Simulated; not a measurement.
# Pt4H4Ho2, PBE: a self-consistent calculation at fixed positions

Program: an electronic-structure code (development build), plane waves with its own PAW datasets. The cell is a known structure type with other elements put in, at an estimated volume. It was generated, and needn't be a real material.

## Input

Lengths are in Å, energies in eV and positions fractional. Keys for the starting density, mixing and convergence are left out.

```yaml
crystal:
  lattice:
    - [3.9771749, 0.0, 0.0]
    - [-3.9771749, 6.88867078, 0.0]
    - [0.0, 0.0, 4.06041738]
  atoms:
    - { symbol: Pt, position: [0.3333, 0.33335, 0.5] }
    - { symbol: Pt, position: [0.3333, 0.83335, 0.5] }
    - { symbol: Pt, position: [0.6666, 0.16665, 0.5] }
    - { symbol: Pt, position: [0.6666, 0.66665, 0.5] }
    - { symbol: H, position: [0.6667, 0.16665, 0.0] }
    - { symbol: H, position: [0.6667, 0.66665, 0.0] }
    - { symbol: H, position: [0.3334, 0.33335, 0.0] }
    - { symbol: H, position: [0.3334, 0.83335, 0.0] }
    - { symbol: Ho, position: [0.0, 0.0, 0.0], spin: 4.0 }
    - { symbol: Ho, position: [0.0, 0.5, 0.0], spin: -4.0 }
kpoints:
  mp_grid: { grid: [5, 3, 5], shift: [0.0, 0.0, 0.0] }
magnetization:
  spin_polarized: true
scf:
  occupations: { method: fermi_dirac }
hamiltonian:
  pseudopotentials: { kind: paw }
  xc: pbe
basis:
  ecutwfc: 420
```

## Result

- Free energy: -72794.3038 eV per cell, -7279.4304 eV per atom (its zero depends on the PAW datasets)
- Energy extrapolated to zero smearing: -72794.1879 eV per cell
- Valence electrons: 118
- k-points at the start of the run: 24
- Spin: collinear
- Total spin moment of the cell: about 0.0 μB

Electrons near each atom are the smooth valence density's integral over a sphere (radii in Å: Pt 1.40, H 0.66, Ho 1.40). The spheres may overlap, only waves up to 11 Å⁻¹ are summed, and the values aren't ionic charges. The spin moments are the program's own, from other spheres that don't overlap.

| Atom | Electrons | Spin moment, μB |
|---|---|---|
| Pt 1 | 17.83 | 0.00 |
| Pt 2 | 17.83 | 0.00 |
| Pt 3 | 17.83 | 0.00 |
| Pt 4 | 17.83 | 0.00 |
| H 5 | 0.66 | 0.00 |
| H 6 | 0.66 | 0.00 |
| H 7 | 0.66 | 0.00 |
| H 8 | 0.66 | 0.00 |
| Ho 9 | 19.06 | 3.50 |
| Ho 10 | 19.06 | -3.50 |

Long-wave Fourier components of the smooth valence density, as its integral over the cell times exp(-iG·r), in electrons:

| h k l | d, Å | Re | Im |
|---|---|---|---|
| 0 0 1 | 4.060 | -18.6 | 0.00 |
| 0 2 0 | 3.444 | 3.79 | 0.00 |
| 1 0 0 | 3.444 | 3.77 | -0.01 |
| 1 -2 0 | 3.444 | 3.77 | -0.01 |
| 0 2 1 | 2.627 | 42.1 | 0.00 |
| 0 2 -1 | 2.627 | 42.1 | 0.00 |
| 1 0 1 | 2.627 | 42.1 | 0.01 |
| 1 0 -1 | 2.627 | 42.1 | 0.01 |
| 1 -2 1 | 2.627 | 42.1 | 0.01 |
| 1 -2 -1 | 2.627 | 42.1 | 0.01 |
| 0 0 2 | 2.030 | 46.5 | 0.00 |
| 1 2 0 | 1.989 | 45.5 | 0.01 |
| 1 -4 0 | 1.989 | 45.5 | 0.01 |
| 2 -2 0 | 1.989 | 45.5 | 0.01 |

This state isn't known to be the ground state. An open f shell has many self-consistent states, and a run often ends in a higher one.
